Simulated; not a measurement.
# Se4TiZr, HSE06: a self-consistent calculation at fixed positions

Program: an electronic-structure code (development build), plane waves with its own PAW datasets. The cell is strained, with displaced atoms. It was generated, and needn't be a real material.

## Input

Lengths are in Å, energies in eV and positions fractional. Keys for the starting density, mixing and convergence are left out.

```yaml
crystal:
  lattice:
    - [6.029799, 0.056001, 0.030975]
    - [0.033683, 3.549746, -0.025171]
    - [0.031483, -0.042535, 6.130206]
  atoms:
    - { symbol: Se, position: [0.250415, 0.001227, 0.336963], spin: 0.0 }
    - { symbol: Se, position: [0.741456, 0.03513, 0.667502], spin: 0.0 }
    - { symbol: Ti, position: [0.997897, 0.981844, 0.009696], spin: 1.0 }
    - { symbol: Se, position: [0.229687, 0.501113, 0.811542], spin: 0.0 }
    - { symbol: Se, position: [0.748594, 0.495948, 0.162335], spin: 0.0 }
    - { symbol: Zr, position: [0.994095, 0.505434, 0.519646], spin: 0.0 }
kpoints:
  mp_grid: { grid: [2, 3, 2], shift: [0, 0, 0] }
magnetization:
  spin_polarized: true
scf:
  occupations: { method: fermi_dirac }
hamiltonian:
  pseudopotentials: { kind: paw }
  xc: hse06
basis:
  ecutwfc: 420
```

## Result

The hybrid ran on the mesh above. Its free energy and density were then corrected to a 3×5×3 mesh, by adding the change that a PBE run showed between the two meshes.

- Free energy: -28574.1025 eV per cell, -4762.3504 eV per atom (its zero depends on the PAW datasets)
- Valence electrons: 88
- k-points at the start of the run: 8
- Spin: collinear, with every site's spin moment under 0.01 μB

Electrons near each atom are the smooth valence density's integral over a sphere (radii in Å: Se 1.40, Ti 1.40, Zr 1.40). The spheres may overlap, only waves up to 11 Å⁻¹ are summed, and the values aren't ionic charges.

| Atom | Electrons |
|---|---|
| Se 1 | 15.22 |
| Se 2 | 15.27 |
| Ti 3 | 10.94 |
| Se 4 | 15.36 |
| Se 5 | 15.17 |
| Zr 6 | 10.44 |

Long-wave Fourier components of the smooth valence density, as its integral over the cell times exp(-iG·r), in electrons:

| h k l | d, Å | Re | Im |
|---|---|---|---|
| 0 0 1 | 6.130 | -1.10 | 1.84 |
| 1 0 0 | 6.029 | 20.8 | 0.60 |
| 1 0 1 | 4.321 | 2.35 | 3.64 |
| 1 0 -1 | 4.276 | 1.26 | 0.58 |
| 0 1 0 | 3.549 | 0.74 | -1.77 |
| 0 1 -1 | 3.090 | -9.64 | 3.92 |
| 1 1 0 | 3.084 | 1.98 | 0.69 |
| 0 0 2 | 3.065 | -10.6 | -4.26 |
| 0 1 1 | 3.053 | -6.16 | -0.34 |
| 1 -1 0 | 3.034 | -3.34 | -1.60 |
| 2 0 0 | 3.014 | -30.2 | -3.43 |
| 1 1 -1 | 2.763 | 46.6 | 0.59 |
| 1 1 1 | 2.747 | -25.1 | -1.28 |
| 1 0 2 | 2.744 | 45.2 | 1.78 |

This state isn't known to be the ground state.
